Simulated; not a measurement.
# SbNiTbLaHf, r2SCAN: a self-consistent calculation at fixed positions

Program: an electronic-structure code (development build), plane waves with its own PAW datasets. The cell is a stack of two films. It was generated, and needn't be a real material.

## Input

Lengths are in Å, energies in eV and positions fractional. Keys for the starting density, mixing and convergence are left out.

```yaml
crystal:
  lattice:
    - [4.349636, 0.035891, -0.021553]
    - [2.2059, 3.763703, 0.001931]
    - [-0.03884, 0.026442, 7.890234]
  atoms:
    - { symbol: Sb, position: [0.962174, 0.339821, 0.117388] }
    - { symbol: Ni, position: [0.297378, 0.67945, 0.240246] }
    - { symbol: Tb, position: [0.621526, 0.016426, 0.347745] }
    - { symbol: La, position: [0.99736, 0.218125, 0.617683] }
    - { symbol: Hf, position: [0.67339, 0.855636, 0.819185] }
kpoints:
  mp_grid: { grid: [5, 5, 3], shift: [0.5, 0.5, 0.0] }
magnetization:
  spin_polarized: false
scf:
  occupations: { method: fermi_dirac }
  lower_state_search: standard
hamiltonian:
  pseudopotentials: { kind: paw }
  xc: r2scan
basis:
  ecutwfc: 500
```

## Result

- Free energy: -44292.0798 eV per cell, -8858.4160 eV per atom (its zero depends on the PAW datasets)
- Valence electrons: 89
- Spin: not polarised

Electrons near each atom are the smooth valence density's integral over a sphere (radii in Å: Sb 1.40, Ni 1.38, Tb 1.40, La 1.40, Hf 1.40). The spheres may overlap, only waves up to 11 Å⁻¹ are summed, and the values aren't ionic charges.

| Atom | Electrons |
|---|---|
| Sb 1 | 13.23 |
| Ni 2 | 17.75 |
| Tb 3 | 17.06 |
| La 4 | 8.45 |
| Hf 5 | 23.85 |

Long-wave Fourier components of the smooth valence density, as its integral over the cell times exp(-iG·r), in electrons:

| h k l | d, Å | Re | Im |
|---|---|---|---|
| 0 0 1 | 7.890 | 4.47 | -12.4 |
| 0 0 2 | 3.945 | -31.3 | 9.89 |
| 1 1 0 | 3.788 | -15.4 | 0.71 |
| 0 1 0 | 3.745 | 14.4 | 13.5 |
| 1 0 0 | 3.734 | -7.60 | 14.8 |
| 1 1 -1 | 3.422 | -9.08 | 14.0 |
| 1 1 1 | 3.408 | -1.39 | -28.9 |
| 0 1 1 | 3.393 | -11.2 | 15.4 |
| 1 0 -1 | 3.391 | 25.1 | 2.00 |
| 0 1 -1 | 3.374 | -3.66 | -5.46 |
| 1 0 1 | 3.360 | -15.1 | 3.35 |
| 1 1 -2 | 2.740 | 20.4 | 10.7 |
| 1 0 -2 | 2.728 | 29.7 | 24.4 |
| 0 1 2 | 2.725 | -22.2 | 1.50 |

This state isn't known to be the ground state.
